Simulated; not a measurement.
# Bi2CaC2O8, a composed functional: a self-consistent calculation at fixed positions

Program: an electronic-structure code (development build), plane waves with its own PAW datasets. The cell is strained, with displaced atoms. It was generated, and needn't be a real material.

## Input

Lengths are in Å, energies in eV and positions fractional. Keys for the starting density, mixing and convergence are left out.

```yaml
crystal:
  lattice:
    - [-0.045581, 3.81436, 0.01864]
    - [3.939501, -0.045565, 0.038213]
    - [1.836935, 1.830747, -11.169703]
  atoms:
    - { symbol: Bi, position: [0.690406, 0.685883, 0.618535] }
    - { symbol: Bi, position: [0.319246, 0.306116, 0.377462] }
    - { symbol: Ca, position: [0.521825, 0.47514, 0.995632] }
    - { symbol: C, position: [0.919492, 0.883788, 0.181655] }
    - { symbol: C, position: [0.072526, 0.096166, 0.832962] }
    - { symbol: O, position: [0.256577, 0.750544, 0.491975] }
    - { symbol: O, position: [0.750991, 0.229366, 0.510633] }
    - { symbol: O, position: [0.641669, 0.933397, 0.121887] }
    - { symbol: O, position: [0.222657, 0.938034, 0.125859] }
    - { symbol: O, position: [0.334122, 0.069707, 0.880808] }
    - { symbol: O, position: [0.772438, 0.051116, 0.872849] }
    - { symbol: O, position: [0.855624, 0.83676, 0.303657] }
    - { symbol: O, position: [0.127652, 0.131848, 0.698187] }
kpoints:
  mp_grid: { grid: [5, 5, 2], shift: [0.0, 0.0, 0.0] }
magnetization:
  spin_polarized: false
scf:
  occupations: { method: fermi_dirac }
  lower_state_search: "off"
hamiltonian:
  pseudopotentials: { kind: paw }
  xc: { exchange: r2scan, correlation: pbesol }
basis:
  ecutwfc: 500
```

## Result

- Free energy: -31731.5078 eV per cell, -2440.8852 eV per atom (its zero depends on the PAW datasets)
- Energy extrapolated to zero smearing: -31731.4864 eV per cell
- Valence electrons: 96
- k-points at the start of the run: 26
- Spin: not polarised

Electrons near each atom are the smooth valence density's integral over a sphere (radii in Å: Bi 1.40, Ca 1.40, C 1.06, O 0.95). The spheres may overlap, only waves up to 11 Å⁻¹ are summed, and the values aren't ionic charges.

| Atom | Electrons |
|---|---|
| Bi 1 | 12.49 |
| Bi 2 | 12.48 |
| Ca 3 | 8.36 |
| C 4 | 5.71 |
| C 5 | 6.26 |
| O 6 | 5.66 |
| O 7 | 5.66 |
| O 8 | 5.99 |
| O 9 | 6.16 |
| O 10 | 6.22 |
| O 11 | 6.30 |
| O 12 | 5.85 |
| O 13 | 5.71 |

Long-wave Fourier components of the smooth valence density, as its integral over the cell times exp(-iG·r), in electrons:

| h k l | d, Å | Re | Im |
|---|---|---|---|
| 0 0 1 | 11.196 | -6.53 | -0.01 |
| 0 0 2 | 5.598 | 8.35 | 0.71 |
| 0 1 0 | 3.892 | 16.1 | -0.21 |
| 0 1 1 | 3.866 | 15.6 | -0.61 |
| 1 0 0 | 3.766 | -7.31 | 1.18 |
| 1 0 1 | 3.753 | -8.85 | 1.05 |
| 0 0 3 | 3.732 | -1.13 | 1.85 |
| 0 1 -1 | 3.512 | 6.55 | -1.79 |
| 0 1 2 | 3.455 | 8.29 | -1.18 |
| 1 0 -1 | 3.410 | 0.33 | -0.86 |
| 1 0 2 | 3.382 | -1.40 | 0.23 |
| 0 1 -2 | 2.987 | -28.7 | -1.23 |
| 0 1 3 | 2.929 | -27.7 | -1.87 |
| 1 0 -2 | 2.918 | -23.5 | 0.84 |

This state isn't known to be the ground state.
